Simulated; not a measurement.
# Cs2GeP6, a composed functional: a self-consistent calculation at fixed positions

Program: an electronic-structure code (development build), plane waves with its own PAW datasets. The cell is a known structure type with other elements put in, then strained and with its atoms displaced. It was generated, and needn't be a real material.

## Input

Lengths are in Å, energies in eV and positions fractional. Keys for the starting density, mixing and convergence are left out.

```yaml
crystal:
  lattice:
    - [-0.012851, 4.573765, 4.673134]
    - [4.603811, -0.006855, 4.667138]
    - [4.596651, 4.560609, 0.000305]
  atoms:
    - { symbol: Cs, position: [0.259853, 0.286904, 0.201641] }
    - { symbol: Cs, position: [0.735435, 0.774735, 0.751273] }
    - { symbol: Ge, position: [0.010448, 0.004434, 0.977759] }
    - { symbol: P, position: [0.77905, 0.253683, 0.187588] }
    - { symbol: P, position: [0.235624, 0.73774, 0.261522] }
    - { symbol: P, position: [0.212275, 0.775248, 0.795367] }
    - { symbol: P, position: [0.798843, 0.223164, 0.754667] }
    - { symbol: P, position: [0.234059, 0.251129, 0.75655] }
    - { symbol: P, position: [0.756931, 0.781455, 0.233036] }
kpoints:
  mp_grid: { grid: [4, 4, 4], shift: [0.0, 0.0, 0.5] }
magnetization:
  spin_polarized: false
scf:
  occupations: { method: fermi_dirac, width: 0.0592 }
  lower_state_search: "off"
hamiltonian:
  pseudopotentials: { kind: paw }
  xc: { exchange: r2scan, correlation: pbe }
basis:
  ecutwfc: 500
```

## Result

- Free energy: -20215.4801 eV per cell, -2246.1645 eV per atom (its zero depends on the PAW datasets)
- Energy extrapolated to zero smearing: -20215.4469 eV per cell
- Valence electrons: 62
- k-points at the start of the run: 32
- Spin: not polarised

Electrons near each atom are the smooth valence density's integral over a sphere (radii in Å: Cs 1.40, Ge 1.40, P 1.39). The spheres may overlap, only waves up to 11 Å⁻¹ are summed, and the values aren't ionic charges.

| Atom | Electrons |
|---|---|
| Cs 1 | 6.80 |
| Cs 2 | 6.80 |
| Ge 3 | 14.87 |
| P 4 | 4.41 |
| P 5 | 4.20 |
| P 6 | 4.82 |
| P 7 | 4.63 |
| P 8 | 4.34 |
| P 9 | 4.29 |

Long-wave Fourier components of the smooth valence density, as its integral over the cell times exp(-iG·r), in electrons:

| h k l | d, Å | Re | Im |
|---|---|---|---|
| 1 0 0 | 5.342 | 14.6 | -0.93 |
| 0 1 0 | 5.332 | 13.2 | -0.28 |
| 1 1 1 | 5.322 | 14.6 | 0.51 |
| 0 0 1 | 5.321 | 16.7 | 2.13 |
| 1 1 0 | 4.670 | 7.26 | 1.01 |
| 0 1 1 | 4.607 | 7.66 | 2.03 |
| 1 0 1 | 4.571 | 7.38 | 1.02 |
| 1 0 -1 | 3.281 | 13.1 | -3.13 |
| 1 2 1 | 3.277 | 13.1 | -0.01 |
| 2 1 1 | 3.269 | 13.3 | 0.40 |
| 0 1 -1 | 3.264 | 12.4 | -4.73 |
| 1 -1 0 | 3.252 | 13.1 | 2.01 |
| 1 1 2 | 3.237 | 13.1 | 2.86 |
| 2 1 0 | 2.810 | 11.4 | -1.70 |

This state isn't known to be the ground state.
